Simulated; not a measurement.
# Pb3LaNdBaFe2O5, PBE: a self-consistent calculation at fixed positions

Program: an electronic-structure code (development build), plane waves with its own PAW datasets. The cell is a stack of two films. It was generated, and needn't be a real material.

## Input

Lengths are in Å, energies in eV and positions fractional. Keys for the starting density, mixing and convergence are left out.

```yaml
crystal:
  lattice:
    - [7.454187, -0.110038, 0.032222]
    - [-0.066961, 4.630955, -0.019272]
    - [0.033823, -0.033245, 7.314732]
  atoms:
    - { symbol: Pb, position: [0.793669, 0.051172, 0.360649] }
    - { symbol: Pb, position: [0.554753, 0.540613, 0.123419] }
    - { symbol: Pb, position: [0.289415, 0.020309, 0.355056] }
    - { symbol: La, position: [0.068627, 0.546651, 0.114762] }
    - { symbol: Nd, position: [0.451315, 0.675988, 0.629845] }
    - { symbol: Ba, position: [0.953194, 0.65512, 0.627502] }
    - { symbol: Fe, position: [0.218339, 0.168809, 0.868022] }
    - { symbol: Fe, position: [0.683284, 0.179097, 0.881604] }
    - { symbol: O, position: [0.943602, 0.166904, 0.86271] }
    - { symbol: O, position: [0.242898, 0.171632, 0.635219] }
    - { symbol: O, position: [0.643778, 0.142467, 0.644416] }
    - { symbol: O, position: [0.246906, 0.683435, 0.853015] }
    - { symbol: O, position: [0.640533, 0.67103, 0.876265] }
kpoints:
  mp_grid: { grid: [3, 4, 3], shift: [0.5, 0.0, 0.0] }
magnetization:
  spin_polarized: false
scf:
  occupations: { method: fermi_dirac }
  lower_state_search: "off"
hamiltonian:
  pseudopotentials: { kind: paw }
  xc: pbe
basis:
  ecutwfc: 420
```

## Result

- Free energy: -67045.8051 eV per cell, -5157.3696 eV per atom (its zero depends on the PAW datasets)
- Energy extrapolated to zero smearing: -67045.3433 eV per cell
- Valence electrons: 139
- k-points at the start of the run: 19
- Spin: not polarised

Electrons near each atom are the smooth valence density's integral over a sphere (radii in Å: Pb 1.40, La 1.40, Nd 1.40, Ba 1.40, Fe 1.40, O 0.95). The spheres may overlap, only waves up to 11 Å⁻¹ are summed, and the values aren't ionic charges.

| Atom | Electrons |
|---|---|
| Pb 1 | 12.09 |
| Pb 2 | 12.21 |
| Pb 3 | 12.19 |
| La 4 | 8.27 |
| Nd 5 | 11.62 |
| Ba 6 | 7.43 |
| Fe 7 | 16.14 |
| Fe 8 | 16.05 |
| O 9 | 5.57 |
| O 10 | 5.70 |
| O 11 | 5.63 |
| O 12 | 5.61 |
| O 13 | 5.67 |

Long-wave Fourier components of the smooth valence density, as its integral over the cell times exp(-iG·r), in electrons:

| h k l | d, Å | Re | Im |
|---|---|---|---|
| 1 0 0 | 7.452 | -11.5 | -2.55 |
| 0 0 1 | 7.314 | 11.3 | 23.6 |
| 1 0 1 | 5.243 | 3.61 | 0.09 |
| 1 0 -1 | 5.197 | -2.97 | 5.65 |
| 0 1 0 | 4.629 | 12.3 | -14.5 |
| 1 -1 0 | 3.985 | 1.86 | 6.02 |
| 0 1 -1 | 3.927 | -24.1 | -12.7 |
| 0 1 1 | 3.897 | -3.88 | -8.23 |
| 1 1 0 | 3.882 | 9.28 | -7.45 |
| 2 0 0 | 3.726 | -22.9 | -14.8 |
| 0 0 2 | 3.657 | -7.67 | 20.5 |
| 1 -1 1 | 3.517 | -1.01 | -0.20 |
| 1 -1 -1 | 3.482 | 8.10 | 2.86 |
| 1 1 -1 | 3.433 | 3.53 | -1.52 |

This state isn't known to be the ground state.
